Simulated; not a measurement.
# Al2LuGe2NiI2, r2SCAN: a self-consistent calculation at fixed positions

Program: an electronic-structure code (development build), plane waves with its own PAW datasets. The cell is a stack of two films. It was generated, and needn't be a real material.

## Input

Lengths are in Å, energies in eV and positions fractional. Keys for the starting density, mixing and convergence are left out.

```yaml
crystal:
  lattice:
    - [4.286038, 0.129726, 0.030844]
    - [0.218055, 7.224325, 0.121025]
    - [0.05428, 0.126707, 6.941619]
  atoms:
    - { symbol: Al, position: [0.087543, 0.269153, 0.0727] }
    - { symbol: Al, position: [0.526045, 0.98655, 0.287473] }
    - { symbol: Lu, position: [0.030566, 0.6398, 0.391685] }
    - { symbol: Ge, position: [0.061725, 0.854117, 0.116347] }
    - { symbol: Ge, position: [0.557753, 0.378445, 0.273173] }
    - { symbol: Ni, position: [0.779129, 0.304497, 0.650344] }
    - { symbol: I, position: [0.335894, 0.130224, 0.842965] }
    - { symbol: I, position: [0.774432, 0.611294, 0.834113] }
kpoints:
  mp_grid: { grid: [4, 3, 3], shift: [0.0, 0.5, 0.0] }
magnetization:
  spin_polarized: true
scf:
  occupations: { method: fermi_dirac, width: 0.0967 }
hamiltonian:
  pseudopotentials: { kind: paw }
  xc: r2scan
basis:
  ecutwfc: 500
```

## Result

- Free energy: -45328.0648 eV per cell, -5666.0081 eV per atom (its zero depends on the PAW datasets)
- Energy extrapolated to zero smearing: -45328.0015 eV per cell
- Valence electrons: 111
- k-points at the start of the run: 19
- Spin: collinear
- Total spin moment of the cell: about 0.9 μB

Electrons near each atom are the smooth valence density's integral over a sphere (radii in Å: Al 1.40, Lu 1.40, Ge 1.40, Ni 1.38, I 1.40). The spheres may overlap, only waves up to 11 Å⁻¹ are summed, and the values aren't ionic charges. The spin moments are the program's own, from other spheres that don't overlap.

| Atom | Electrons | Spin moment, μB |
|---|---|---|
| Al 1 | 2.38 | 0.00 |
| Al 2 | 1.84 | -0.01 |
| Lu 3 | 22.85 | 0.01 |
| Ge 4 | 13.09 | 0.04 |
| Ge 5 | 12.91 | 0.01 |
| Ni 6 | 17.25 | 0.73 |
| I 7 | 15.34 | 0.02 |
| I 8 | 15.12 | 0.02 |

Long-wave Fourier components of the smooth valence density, as its integral over the cell times exp(-iG·r), in electrons:

| h k l | d, Å | Re | Im |
|---|---|---|---|
| 0 1 0 | 7.211 | -21.2 | -0.36 |
| 0 0 1 | 6.938 | -2.51 | 0.54 |
| 0 1 1 | 5.088 | 40.7 | 7.11 |
| 0 1 -1 | 4.916 | -1.16 | -2.91 |
| 1 0 0 | 4.280 | 17.7 | 12.4 |
| 1 1 0 | 3.781 | 0.94 | 8.03 |
| 1 0 1 | 3.665 | -23.4 | -18.8 |
| 1 0 -1 | 3.621 | 5.97 | -0.26 |
| 0 2 0 | 3.606 | -15.9 | -10.8 |
| 1 -1 0 | 3.587 | -12.8 | -54.2 |
| 0 0 2 | 3.469 | -20.1 | 16.9 |
| 1 1 1 | 3.363 | 25.9 | -25.6 |
| 1 1 -1 | 3.279 | -36.4 | 4.86 |
| 0 2 1 | 3.245 | 23.3 | -1.77 |

This state isn't known to be the ground state.
